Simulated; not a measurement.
# Mo6Te8, r2SCAN: a self-consistent calculation at fixed positions

Program: an electronic-structure code (development build), plane waves with its own PAW datasets. The cell is strained, with displaced atoms. It was generated, and needn't be a real material.

## Input

Lengths are in Å, energies in eV and positions fractional. Keys for the starting density, mixing and convergence are left out.

```yaml
crystal:
  lattice:
    - [4.926247, 2.889258, 3.833314]
    - [-5.128455, 2.876064, 4.107746]
    - [-0.11253, -5.962914, 4.119729]
  atoms:
    - { symbol: Mo, position: [0.976961, 0.260999, 0.072043] }
    - { symbol: Mo, position: [0.099492, 0.948086, 0.273337] }
    - { symbol: Mo, position: [0.241067, 0.08335, 0.960422] }
    - { symbol: Mo, position: [0.063143, 0.744958, 0.933249] }
    - { symbol: Mo, position: [0.9366, 0.045707, 0.754074] }
    - { symbol: Mo, position: [0.763326, 0.917482, 0.031186] }
    - { symbol: Te, position: [0.300796, 0.302819, 0.305757] }
    - { symbol: Te, position: [0.711005, 0.718141, 0.703069] }
    - { symbol: Te, position: [0.858457, 0.618412, 0.238398] }
    - { symbol: Te, position: [0.22391, 0.852987, 0.604887] }
    - { symbol: Te, position: [0.608703, 0.246942, 0.874903] }
    - { symbol: Te, position: [0.11155, 0.374708, 0.745309] }
    - { symbol: Te, position: [0.750535, 0.13201, 0.382625] }
    - { symbol: Te, position: [0.369424, 0.757277, 0.136655] }
kpoints:
  mp_grid: { grid: [3, 3, 3], shift: [0.5, 0.5, 0.5] }
magnetization:
  spin_polarized: false
scf:
  occupations: { method: methfessel_paxton, width: 0.0369 }
  lower_state_search: "off"
hamiltonian:
  pseudopotentials: { kind: paw }
  xc: r2scan
basis:
  ecutwfc: 500
```

## Result

- Free energy: -85766.0960 eV per cell, -6126.1497 eV per atom (its zero depends on the PAW datasets)
- Energy extrapolated to zero smearing: -85766.0958 eV per cell
- Valence electrons: 212
- k-points at the start of the run: 14
- Spin: not polarised

Electrons near each atom are the smooth valence density's integral over a sphere (radii in Å: Mo 1.40, Te 1.40). The spheres may overlap, only waves up to 11 Å⁻¹ are summed, and the values aren't ionic charges.

| Atom | Electrons |
|---|---|
| Mo 1 | 12.84 |
| Mo 2 | 12.82 |
| Mo 3 | 12.97 |
| Mo 4 | 12.92 |
| Mo 5 | 12.99 |
| Mo 6 | 12.80 |
| Te 7 | 14.09 |
| Te 8 | 14.12 |
| Te 9 | 14.19 |
| Te 10 | 14.25 |
| Te 11 | 14.17 |
| Te 12 | 14.26 |
| Te 13 | 14.10 |
| Te 14 | 14.35 |

Long-wave Fourier components of the smooth valence density, as its integral over the cell times exp(-iG·r), in electrons:

| h k l | d, Å | Re | Im |
|---|---|---|---|
| 0 0 1 | 7.243 | 34.5 | -0.90 |
| 0 1 0 | 7.170 | 35.2 | 1.36 |
| 1 0 0 | 6.871 | 40.2 | -4.49 |
| 0 1 1 | 5.110 | 6.57 | 0.65 |
| 1 0 -1 | 5.087 | 13.1 | -3.78 |
| 0 1 -1 | 5.081 | 6.16 | -2.18 |
| 1 -1 0 | 5.022 | 9.59 | -2.82 |
| 1 1 0 | 4.902 | 7.23 | 0.30 |
| 1 0 1 | 4.888 | 2.79 | 4.26 |
| 1 -1 -1 | 4.192 | 2.87 | -2.47 |
| 1 1 -1 | 4.106 | -2.21 | -0.56 |
| 1 -1 1 | 4.064 | -4.82 | 2.16 |
| 1 1 1 | 4.014 | -5.25 | -1.97 |
| 0 0 2 | 3.621 | -26.3 | 2.81 |

This state isn't known to be the ground state.
